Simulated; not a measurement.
# Si2Pt2La, PBE: a self-consistent calculation at fixed positions

Program: an electronic-structure code (development build), plane waves with its own PAW datasets. The cell is a slab in vacuum. It was generated, and needn't be a real material.

## Input

Lengths are in Å, energies in eV and positions fractional. Keys for the starting density, mixing and convergence are left out.

```yaml
crystal:
  lattice:
    - [4.533068, 0.0, 0.0]
    - [2.545742, -5.757178, 0.0]
    - [0.0, 0.0, 14.527339]
  atoms:
    - { symbol: Si, position: [0.345872, 0.267824, 0.023834] }
    - { symbol: Si, position: [0.612045, 0.790225, 0.088629] }
    - { symbol: Pt, position: [0.546115, 0.730913, 0.233092] }
    - { symbol: Pt, position: [0.161309, 0.598416, 0.102108] }
    - { symbol: La, position: [0.902402, 0.170427, 0.183768] }
kpoints:
  mp_grid: { grid: [4, 3, 1], shift: [0.5, 0.5, 0.0] }
magnetization:
  spin_polarized: false
scf:
  occupations: { method: cold, width: 0.1621 }
  lower_state_search: "off"
hamiltonian:
  pseudopotentials: { kind: paw }
  xc: pbe
basis:
  ecutwfc: 420
```

## Result

- Free energy: -32566.7596 eV per cell, -6513.3519 eV per atom (its zero depends on the PAW datasets)
- Energy extrapolated to zero smearing: -32566.7645 eV per cell
- Valence electrons: 55
- k-points at the start of the run: 6
- Spin: not polarised

Electrons near each atom are the smooth valence density's integral over a sphere (radii in Å: Si 1.40, Pt 1.40, La 1.40). The spheres may overlap, only waves up to 11 Å⁻¹ are summed, and the values aren't ionic charges.

| Atom | Electrons |
|---|---|
| Si 1 | 3.21 |
| Si 2 | 3.68 |
| Pt 3 | 16.99 |
| Pt 4 | 17.09 |
| La 5 | 8.07 |

Long-wave Fourier components of the smooth valence density, as its integral over the cell times exp(-iG·r), in electrons:

| h k l | d, Å | Re | Im |
|---|---|---|---|
| 0 0 1 | 14.527 | 27.2 | -40.0 |
| 0 0 2 | 7.264 | -12.9 | -29.7 |
| 0 1 0 | 5.757 | -10.4 | 17.7 |
| 0 1 1 | 5.352 | 7.02 | 11.2 |
| 0 1 -1 | 5.352 | -23.8 | -0.12 |
| 0 0 3 | 4.842 | -14.6 | -1.08 |
| 0 1 2 | 4.512 | 4.07 | -0.17 |
| 0 1 -2 | 4.512 | -11.5 | -17.7 |
| 1 1 0 | 4.285 | 0.72 | -2.34 |
| 1 0 0 | 4.146 | -3.58 | -4.69 |
| 1 1 1 | 4.110 | -8.20 | 6.78 |
| 1 1 -1 | 4.110 | 7.78 | 10.6 |
| 1 0 1 | 3.987 | 4.36 | -2.68 |
| 1 0 -1 | 3.987 | 3.61 | -13.0 |

This state isn't known to be the ground state.
